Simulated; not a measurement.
# Sb2Al2Sr3, PBE: a self-consistent calculation at fixed positions

Program: an electronic-structure code (development build), plane waves with its own PAW datasets. The cell is a known structure type with other elements put in, then strained and with its atoms displaced. It was generated, and needn't be a real material.

## Input

Lengths are in Å, energies in eV and positions fractional. Keys for the starting density, mixing and convergence are left out.

```yaml
crystal:
  lattice:
    - [-0.069294, -0.064111, 4.779035]
    - [4.725671, 0.111936, -0.062581]
    - [2.645609, 9.610815, -2.549154]
  atoms:
    - { symbol: Sb, position: [0.3609, 0.567642, 0.729898] }
    - { symbol: Sb, position: [0.585138, 0.288582, 0.267176] }
    - { symbol: Al, position: [0.366402, 0.101008, 0.85764] }
    - { symbol: Al, position: [0.582662, 0.951366, 0.156485] }
    - { symbol: Sr, position: [0.048695, 0.472273, 0.016025] }
    - { symbol: Sr, position: [0.174051, 0.850149, 0.366784] }
    - { symbol: Sr, position: [0.757056, 0.189513, 0.652382] }
kpoints:
  mp_grid: { grid: [4, 4, 2], shift: [0.0, 0.0, 0.5] }
magnetization:
  spin_polarized: false
scf:
  occupations: { method: fermi_dirac }
  lower_state_search: "off"
hamiltonian:
  pseudopotentials: { kind: paw }
  xc: pbe
basis:
  ecutwfc: 420
```

## Result

- Free energy: -24677.1102 eV per cell, -3525.3015 eV per atom (its zero depends on the PAW datasets)
- Energy extrapolated to zero smearing: -24677.0475 eV per cell
- Valence electrons: 66
- k-points at the start of the run: 16
- Spin: not polarised

Electrons near each atom are the smooth valence density's integral over a sphere (radii in Å: Sb 1.40, Al 1.40, Sr 1.40). The spheres may overlap, only waves up to 11 Å⁻¹ are summed, and the values aren't ionic charges.

| Atom | Electrons |
|---|---|
| Sb 1 | 13.39 |
| Sb 2 | 13.44 |
| Al 3 | 2.33 |
| Al 4 | 2.36 |
| Sr 5 | 8.05 |
| Sr 6 | 8.11 |
| Sr 7 | 8.09 |

Long-wave Fourier components of the smooth valence density, as its integral over the cell times exp(-iG·r), in electrons:

| h k l | d, Å | Re | Im |
|---|---|---|---|
| 0 0 1 | 9.512 | -2.42 | -0.40 |
| 0 0 2 | 4.756 | -20.5 | -1.36 |
| 1 0 -1 | 4.661 | -1.30 | -1.88 |
| 0 1 1 | 4.635 | -13.3 | -9.30 |
| 1 0 0 | 4.605 | -10.0 | -4.75 |
| 0 1 0 | 4.529 | -10.7 | -8.97 |
| 0 1 2 | 3.879 | -1.30 | 10.7 |
| 1 0 -2 | 3.864 | 12.9 | -1.91 |
| 1 0 1 | 3.769 | 10.2 | -1.22 |
| 0 1 -1 | 3.700 | -0.54 | 6.68 |
| 1 -1 -1 | 3.403 | 22.1 | -0.22 |
| 1 1 0 | 3.313 | 18.9 | 12.8 |
| 1 -1 -2 | 3.260 | -14.6 | -0.06 |
| 0 0 3 | 3.171 | 18.8 | -2.72 |

This state isn't known to be the ground state.
